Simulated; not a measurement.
# MgN2BeFe, a composed functional: a self-consistent calculation at fixed positions

Program: an electronic-structure code (development build), plane waves with its own PAW datasets. The cell is a crystal's, with a point defect. It was generated, and needn't be a real material.

## Input

Lengths are in Å, energies in eV and positions fractional. Keys for the starting density, mixing and convergence are left out.

```yaml
crystal:
  lattice:
    - [1.48523, 2.552145, 0.006926]
    - [-1.474253, 2.545807, 0.011245]
    - [-0.007436, 0.018062, 5.037629]
  atoms:
    - { symbol: Mg, position: [0.980219, 0.009965, 0.998765] }
    - { symbol: "N", position: [0.356834, 0.34378, 0.291314] }
    - { symbol: "N", position: [0.699643, 0.689129, 0.721284] }
    - { symbol: Be, position: [0.315361, 0.336985, 0.633053] }
    - { symbol: Fe, position: [0.672092, 0.694249, 0.372584], spin: 4.0 }
kpoints:
  mp_grid: { grid: [7, 7, 4], shift: [0, 0, 0] }
magnetization:
  spin_polarized: true
scf:
  occupations: { method: gaussian, width: 0.0814 }
hamiltonian:
  pseudopotentials: { kind: paw }
  xc: { exchange: pbe, correlation: pbe, exx: { coeff: 0.175 } }
basis:
  ecutwfc: 420
```

## Result

- Free energy: -7263.7582 eV per cell, -1452.7516 eV per atom (its zero depends on the PAW datasets)
- Energy extrapolated to zero smearing: -7263.7582 eV per cell
- Valence electrons: 38
- k-points at the start of the run: 99
- Spin: collinear
- Total spin moment of the cell: about 0.7 μB

Electrons near each atom are the smooth valence density's integral over a sphere (radii in Å: Mg 1.40, N 1.02, Be 1.31, Fe 1.40). The spheres may overlap, only waves up to 11 Å⁻¹ are summed, and the values aren't ionic charges. The spin moments are the program's own, from other spheres that don't overlap.

| Atom | Electrons | Spin moment, μB |
|---|---|---|
| Mg 1 | 9.80 | 0.01 |
| N 2 | 5.47 | 0.01 |
| N 3 | 5.29 | 0.01 |
| Be 4 | 4.16 | 0.00 |
| Fe 5 | 18.54 | 0.54 |

Long-wave Fourier components of the smooth valence density, as its integral over the cell times exp(-iG·r), in electrons:

| h k l | d, Å | Re | Im |
|---|---|---|---|
| 0 0 1 | 5.037 | -3.96 | -8.92 |
| 1 0 0 | 2.564 | -1.27 | 10.3 |
| 0 1 0 | 2.555 | 0.05 | 9.40 |
| 1 1 0 | 2.549 | -3.80 | -6.12 |
| 0 0 2 | 2.519 | 0.82 | 10.4 |
| 1 0 1 | 2.286 | 11.7 | -0.85 |
| 1 0 -1 | 2.284 | 8.12 | -8.78 |
| 0 1 1 | 2.284 | 11.2 | -3.62 |
| 1 1 1 | 2.281 | 10.1 | 8.13 |
| 0 1 -1 | 2.273 | 6.96 | -9.04 |
| 1 1 -1 | 2.268 | 12.5 | 1.56 |
| 0 1 2 | 1.799 | 0.98 | -3.53 |
| 1 1 2 | 1.798 | 11.6 | -4.60 |
| 1 0 2 | 1.798 | 1.34 | -3.72 |

This state isn't known to be the ground state.
